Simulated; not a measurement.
# Mg4O4H4F4, a composed functional: a self-consistent calculation at fixed positions

Program: an electronic-structure code (development build), plane waves with its own PAW datasets. The cell is disordered. It was generated, and needn't be a real material.

## Input

Lengths are in Å, energies in eV and positions fractional. Keys for the starting density, mixing and convergence are left out.

```yaml
crystal:
  lattice:
    - [5.314515, -0.224974, 0.534598]
    - [-0.581428, 5.308511, 0.444644]
    - [-0.618621, 0.724599, 5.249206]
  atoms:
    - { symbol: Mg, position: [0.622071, 0.282712, 0.457285] }
    - { symbol: Mg, position: [0.158728, 0.51651, 0.347756] }
    - { symbol: Mg, position: [0.941438, 0.188493, 0.011903] }
    - { symbol: Mg, position: [0.730099, 0.668829, 0.975585] }
    - { symbol: O, position: [0.545031, 0.977069, 0.194879] }
    - { symbol: O, position: [0.408317, 0.968595, 0.878561] }
    - { symbol: O, position: [0.293522, 0.753153, 0.667051] }
    - { symbol: O, position: [0.554277, 0.707128, 0.47455] }
    - { symbol: H, position: [0.82297, 0.935977, 0.421235] }
    - { symbol: H, position: [0.035097, 0.090444, 0.456241] }
    - { symbol: H, position: [0.063837, 0.528484, 0.729863] }
    - { symbol: H, position: [0.830656, 0.990475, 0.658869] }
    - { symbol: F, position: [0.52682, 0.293673, 0.879785] }
    - { symbol: F, position: [0.106221, 0.978407, 0.734035] }
    - { symbol: F, position: [0.865979, 0.665495, 0.567501] }
    - { symbol: F, position: [0.313833, 0.483647, 0.953482] }
kpoints:
  mp_grid: { grid: [4, 4, 4], shift: [0.0, 0.5, 0.5] }
magnetization:
  spin_polarized: false
scf:
  occupations: { method: fermi_dirac }
  lower_state_search: "off"
hamiltonian:
  pseudopotentials: { kind: paw }
  xc: { exchange: { slater: 0.11, b88: 0.89 }, correlation: pbe }
basis:
  ecutwfc: 420
```

## Result

- Free energy: -13219.5222 eV per cell, -826.2201 eV per atom (its zero depends on the PAW datasets)
- Energy extrapolated to zero smearing: -13219.4153 eV per cell
- Valence electrons: 96
- k-points at the start of the run: 32
- Spin: not polarised

Electrons near each atom are the smooth valence density's integral over a sphere (radii in Å: Mg 1.40, O 0.95, H 0.66, F 0.96). The spheres may overlap, only waves up to 11 Å⁻¹ are summed, and the values aren't ionic charges.

| Atom | Electrons |
|---|---|
| Mg 1 | 8.85 |
| Mg 2 | 8.91 |
| Mg 3 | 8.90 |
| Mg 4 | 8.90 |
| O 5 | 5.42 |
| O 6 | 5.41 |
| O 7 | 5.42 |
| O 8 | 5.44 |
| H 9 | 0.53 |
| H 10 | 0.57 |
| H 11 | 0.55 |
| H 12 | 0.62 |
| F 13 | 6.72 |
| F 14 | 6.71 |
| F 15 | 6.73 |
| F 16 | 6.73 |

Long-wave Fourier components of the smooth valence density, as its integral over the cell times exp(-iG·r), in electrons:

| h k l | d, Å | Re | Im |
|---|---|---|---|
| 1 0 0 | 5.292 | -8.08 | 2.51 |
| 0 0 1 | 5.193 | 3.89 | 9.98 |
| 0 1 0 | 5.165 | -5.42 | 4.00 |
| 0 1 1 | 4.168 | -0.27 | -3.11 |
| 1 -1 0 | 3.986 | -2.48 | 0.80 |
| 1 0 1 | 3.725 | 3.23 | -0.19 |
| 1 0 -1 | 3.688 | -7.31 | -1.35 |
| 1 1 0 | 3.462 | 1.77 | 2.35 |
| 1 -1 -1 | 3.455 | -6.71 | -0.29 |
| 0 1 -1 | 3.305 | 9.90 | -14.7 |
| 1 1 1 | 3.119 | 2.97 | 3.31 |
| 1 -1 1 | 2.932 | 22.1 | 14.7 |
| 1 1 -1 | 2.690 | -8.57 | -15.1 |
| 2 0 0 | 2.646 | 2.67 | -6.51 |

This state isn't known to be the ground state.
